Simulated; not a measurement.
# Re2Si, PBE: a self-consistent calculation at fixed positions

Program: an electronic-structure code (development build), plane waves with its own PAW datasets. The cell is a known structure type with other elements put in, then strained and with its atoms displaced. It was generated, and needn't be a real material.

## Input

Lengths are in Å, energies in eV and positions fractional. Keys for the starting density, mixing and convergence are left out.

```yaml
crystal:
  lattice:
    - [0.017239, 2.927201, 2.921249]
    - [3.057107, 0.009355, 2.929132]
    - [3.062848, 2.940825, 0.003614]
  atoms:
    - { symbol: Re, position: [0.335865, 0.271077, 0.212309] }
    - { symbol: Re, position: [0.679578, 0.720014, 0.801907] }
    - { symbol: Si, position: [0.936218, 0.071848, 0.976909] }
kpoints:
  mp_grid: { grid: [5, 5, 5], shift: [0.0, 0.0, 0.5] }
magnetization:
  spin_polarized: false
scf:
  occupations: { method: gaussian, width: 0.1376 }
  lower_state_search: "off"
hamiltonian:
  pseudopotentials: { kind: paw }
  xc: pbe
basis:
  ecutwfc: 420
```

## Result

- Free energy: -22368.5581 eV per cell, -7456.1860 eV per atom (its zero depends on the PAW datasets)
- Energy extrapolated to zero smearing: -22368.5494 eV per cell
- Valence electrons: 34
- k-points at the start of the run: 63
- Spin: not polarised

Electrons near each atom are the smooth valence density's integral over a sphere (radii in Å: Re 1.40, Si 1.40). The spheres may overlap, only waves up to 11 Å⁻¹ are summed, and the values aren't ionic charges.

| Atom | Electrons |
|---|---|
| Re 1 | 14.02 |
| Re 2 | 13.89 |
| Si 3 | 4.60 |

Long-wave Fourier components of the smooth valence density, as the integral over the cell of the density times exp(-iG·r), in electrons:

| h k l | d, Å | Re | Im |
|---|---|---|---|
| 1 1 1 | 3.436 | 8.37 | -0.28 |
| 0 0 1 | 3.431 | 6.78 | -0.03 |
| 0 1 0 | 3.423 | -1.72 | -0.83 |
| 1 0 0 | 3.410 | -7.59 | 1.09 |
| 0 1 1 | 3.051 | -15.5 | -0.17 |
| 1 0 1 | 2.929 | -14.6 | 2.11 |
| 1 1 0 | 2.923 | -11.6 | 0.22 |
| 1 1 2 | 2.121 | 10.3 | -1.07 |
| 1 2 1 | 2.115 | 8.80 | -0.43 |
| 1 0 -1 | 2.107 | 7.11 | 0.06 |
| 1 -1 0 | 2.105 | 9.28 | -0.59 |
| 0 1 -1 | 2.071 | 8.78 | 0.54 |
| 2 1 1 | 2.068 | 6.15 | -0.58 |
| 1 2 2 | 1.831 | -2.16 | 0.07 |

This state isn't known to be the ground state.
